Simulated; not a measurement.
# I12Cu6Hg3, PBE: a self-consistent calculation at fixed positions

Program: an electronic-structure code (development build), plane waves with its own PAW datasets. The cell is a slab in vacuum. It was generated, and needn't be a real material.

## Input

Lengths are in Å, energies in eV and positions fractional. Keys for the starting density, mixing and convergence are left out.

```yaml
crystal:
  lattice:
    - [5.937867, 0.0, 0.0]
    - [2.913915, -6.599377, 0.0]
    - [0.0, 0.0, 32.06354147]
  atoms:
    - { symbol: I, position: [0.395346, 0.77252, 0.2650986] }
    - { symbol: I, position: [0.200925, 0.164461, 0.43029227] }
    - { symbol: I, position: [0.992517, 0.590626, 0.5953948] }
    - { symbol: I, position: [0.446515, 0.579274, 0.38558225] }
    - { symbol: I, position: [0.248451, 0.998605, 0.55148103] }
    - { symbol: I, position: [0.033775, 0.40391, 0.71455441] }
    - { symbol: I, position: [0.758089, 0.955126, 0.3409758] }
    - { symbol: I, position: [0.560575, 0.352776, 0.50205483] }
    - { symbol: I, position: [0.363742, 0.766595, 0.6692122] }
    - { symbol: I, position: [0.086936, 0.368049, 0.2982071] }
    - { symbol: I, position: [0.900007, 0.767764, 0.46071043] }
    - { symbol: I, position: [0.688564, 0.180341, 0.62534565] }
    - { symbol: Cu, position: [0.542023, 0.883037, 0.40707017] }
    - { symbol: Cu, position: [0.394355, 0.26671, 0.56642082] }
    - { symbol: Cu, position: [0.204306, 0.663489, 0.7349014] }
    - { symbol: Cu, position: [0.185139, 0.640167, 0.31916557] }
    - { symbol: Cu, position: [0.973828, 0.079853, 0.48980786] }
    - { symbol: Cu, position: [0.765145, 0.487172, 0.6556561] }
    - { symbol: Hg, position: [0.859102, 0.273497, 0.36627593] }
    - { symbol: Hg, position: [0.654332, 0.680322, 0.53022096] }
    - { symbol: Hg, position: [0.480926, 0.073298, 0.69066449] }
kpoints:
  mp_grid: { grid: [4, 3, 1], shift: [0.0, 0.0, 0.0] }
magnetization:
  spin_polarized: false
scf:
  occupations: { method: gaussian, width: 0.0527 }
  lower_state_search: "off"
hamiltonian:
  pseudopotentials: { kind: paw }
  xc: pbe
efield:
  axis: 3
  dipole_correction: true
  amplitude: -0.153
basis:
  ecutwfc: 420
```

## Result

- Free energy: -171345.9739 eV per cell, -8159.3321 eV per atom (its zero depends on the PAW datasets)
- Energy extrapolated to zero smearing: -171345.9610 eV per cell
- Valence electrons: 378
- k-points at the start of the run: 7
- Spin: not polarised

Electrons near each atom are the smooth valence density's integral over a sphere (radii in Å: I 1.40, Cu 1.40, Hg 1.40). The spheres may overlap, only waves up to 11 Å⁻¹ are summed, and the values aren't ionic charges.

| Atom | Electrons |
|---|---|
| I 1 | 15.06 |
| I 2 | 15.24 |
| I 3 | 15.14 |
| I 4 | 15.22 |
| I 5 | 15.24 |
| I 6 | 15.19 |
| I 7 | 15.12 |
| I 8 | 15.19 |
| I 9 | 15.21 |
| I 10 | 15.12 |
| I 11 | 15.15 |
| I 12 | 15.20 |
| Cu 13 | 18.70 |
| Cu 14 | 18.69 |
| Cu 15 | 18.22 |
| Cu 16 | 18.64 |
| Cu 17 | 18.67 |
| Cu 18 | 18.72 |
| Hg 19 | 18.67 |
| Hg 20 | 18.63 |
| Hg 21 | 18.65 |

Long-wave Fourier components of the smooth valence density, as the integral over the cell of the density times exp(-iG·r), in electrons:

| h k l | d, Å | Re | Im |
|---|---|---|---|
| 0 0 1 | 32.063 | -243 | 9.64 |
| 0 0 2 | 16.032 | 5.27 | -0.99 |
| 0 0 3 | 10.688 | 79.5 | -11.6 |
| 0 0 4 | 8.016 | -2.96 | 3.06 |
| 0 1 0 | 6.599 | -14.0 | 9.96 |
| 0 1 1 | 6.464 | 7.20 | -7.40 |
| 0 1 -1 | 6.464 | -20.9 | 23.3 |
| 0 0 5 | 6.413 | -54.9 | 21.2 |
| 0 1 2 | 6.103 | 21.5 | -10.1 |
| 0 1 -2 | 6.103 | 52.7 | -42.7 |
| 0 1 3 | 5.615 | -22.8 | -8.08 |
| 0 1 -3 | 5.615 | -40.2 | 21.8 |
| 1 0 0 | 5.432 | -11.3 | -13.9 |
| 1 1 0 | 5.398 | -8.26 | -17.7 |

This state isn't known to be the ground state.
